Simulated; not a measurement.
# B2Ni4, a composed functional: a self-consistent calculation at fixed positions

Program: an electronic-structure code (development build), plane waves with its own PAW datasets. The cell is disordered. It was generated, and needn't be a real material.

## Input

Lengths are in Å, energies in eV and positions fractional. Keys for the starting density, mixing and convergence are left out.

```yaml
crystal:
  lattice:
    - [4.019284, 0.179887, -0.262147]
    - [-0.391873, 3.790538, -0.176462]
    - [-0.82553, 0.660142, 3.705513]
  atoms:
    - { symbol: B, position: [0.769332, 0.284436, 0.427695] }
    - { symbol: B, position: [0.581303, 0.853619, 0.790793] }
    - { symbol: Ni, position: [0.024346, 0.769696, 0.640767] }
    - { symbol: Ni, position: [0.28483, 0.275639, 0.476031] }
    - { symbol: Ni, position: [0.475424, 0.811267, 0.267172] }
    - { symbol: Ni, position: [0.858427, 0.281618, 0.955051] }
kpoints:
  mp_grid: { grid: [5, 5, 5], shift: [0.0, 0.5, 0.0] }
magnetization:
  spin_polarized: false
scf:
  occupations: { method: fermi_dirac }
  lower_state_search: "off"
hamiltonian:
  pseudopotentials: { kind: paw }
  xc: { exchange: { b88: 0.47, pbe: 0.53 }, correlation: lyp }
basis:
  ecutwfc: 420
```

## Result

- Free energy: -23686.5901 eV per cell, -3947.7650 eV per atom (its zero depends on the PAW datasets)
- Energy extrapolated to zero smearing: -23686.5404 eV per cell
- Valence electrons: 78
- k-points at the start of the run: 63
- Spin: not polarised

Electrons near each atom are the smooth valence density's integral over a sphere (radii in Å: B 1.15, Ni 1.38). The spheres may overlap, only waves up to 11 Å⁻¹ are summed, and the values aren't ionic charges.

| Atom | Electrons |
|---|---|
| B 1 | 3.24 |
| B 2 | 3.12 |
| Ni 3 | 18.33 |
| Ni 4 | 18.49 |
| Ni 5 | 18.39 |
| Ni 6 | 18.39 |

Long-wave Fourier components of the smooth valence density, as the integral over the cell of the density times exp(-iG·r), in electrons:

| h k l | d, Å | Re | Im |
|---|---|---|---|
| 1 0 0 | 3.883 | 4.83 | -4.86 |
| 0 1 0 | 3.772 | 2.84 | -1.07 |
| 0 0 1 | 3.676 | -12.5 | -0.45 |
| 1 0 -1 | 3.110 | 9.20 | -1.63 |
| 0 1 1 | 2.836 | 0.63 | -11.1 |
| 1 -1 0 | 2.728 | -6.91 | 4.46 |
| 1 1 0 | 2.684 | -3.17 | -6.08 |
| 1 -1 -1 | 2.569 | -38.8 | 12.0 |
| 0 1 -1 | 2.468 | -3.74 | -4.35 |
| 1 0 1 | 2.375 | -1.49 | 43.6 |
| 1 1 -1 | 2.260 | 31.5 | -26.0 |
| 1 1 1 | 2.086 | -1.11 | -9.79 |
| 1 -1 1 | 1.942 | -2.84 | 11.8 |
| 2 0 0 | 1.942 | 7.93 | 14.1 |

This state isn't known to be the ground state. Spin polarisation was switched off, and a magnetic state may lie much lower.
